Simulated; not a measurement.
# Re2LaZn2, PBE with spin-orbit coupling: a self-consistent calculation at fixed positions

Program: an electronic-structure code (development build), plane waves with its own PAW datasets. The cell is a known structure type with other elements put in, at an estimated volume. It was generated, and needn't be a real material.

## Input

Lengths are in Å, energies in eV and positions fractional. Keys for the starting density, mixing and convergence are left out.

```yaml
crystal:
  lattice:
    - [0.0, 4.36646011, 0.0]
    - [4.36646011, 0.0, 0.0]
    - [2.18323005, 2.18323005, -5.60304668]
  atoms:
    - { symbol: Re, position: [0.75, 0.25, 0.5], spin: 2, spin_axis: [0.34127, 0.34127, -0.87583] }
    - { symbol: Re, position: [0.25, 0.75, 0.5], spin: 2, spin_axis: [0.34127, 0.34127, -0.87583] }
    - { symbol: La, position: [0.0, 0.0, 0.0] }
    - { symbol: Zn, position: [0.378, 0.378, 0.244] }
    - { symbol: Zn, position: [0.622, 0.622, 0.756] }
kpoints:
  mp_grid: { grid: [5, 5, 3], shift: [0.5, 0.5, 0.0] }
magnetization:
  noncollinear: true
  spin_orbit: true
scf:
  occupations: { method: fermi_dirac }
hamiltonian:
  pseudopotentials: { kind: paw_fr }
  xc: pbe
basis:
  ecutwfc: 420
```

## Result

- Free energy: -34681.4250 eV per cell, -6936.2850 eV per atom (its zero depends on the PAW datasets)
- Energy extrapolated to zero smearing: -34681.3343 eV per cell
- Valence electrons: 65
- k-points at the start of the run: 24
- Spin: spinor wavefunctions, with every site's spin moment under 0.01 μB

Electrons near each atom are the smooth valence density's integral over a sphere (radii in Å: Re 1.40, La 1.40, Zn 1.40). The spheres may overlap, only waves up to 11 Å⁻¹ are summed, and the values aren't ionic charges.

| Atom | Electrons |
|---|---|
| Re 1 | 13.35 |
| Re 2 | 13.35 |
| La 3 | 8.09 |
| Zn 4 | 11.57 |
| Zn 5 | 11.57 |

Long-wave Fourier components of the smooth valence density, as its integral over the cell times exp(-iG·r), in electrons:

| h k l | d, Å | Re | Im |
|---|---|---|---|
| 0 0 1 | 5.603 | -16.2 | 0.00 |
| 0 1 0 | 4.069 | -7.97 | 0.00 |
| 1 0 0 | 4.069 | -7.97 | 0.00 |
| 0 1 1 | 4.069 | -7.97 | 0.00 |
| 1 0 1 | 4.069 | -7.97 | 0.00 |
| 1 1 1 | 3.088 | 4.44 | 0.00 |
| 1 -1 0 | 3.088 | 4.44 | 0.00 |
| 0 1 -1 | 2.838 | 14.4 | 0.00 |
| 1 0 -1 | 2.838 | 14.4 | 0.00 |
| 0 1 2 | 2.838 | 14.4 | 0.00 |
| 1 0 2 | 2.838 | 14.4 | 0.00 |
| 0 0 2 | 2.801 | 2.21 | 0.00 |
| 1 1 0 | 2.704 | 18.3 | 0.00 |
| 1 -1 1 | 2.704 | 18.3 | 0.00 |

This state isn't known to be the ground state.
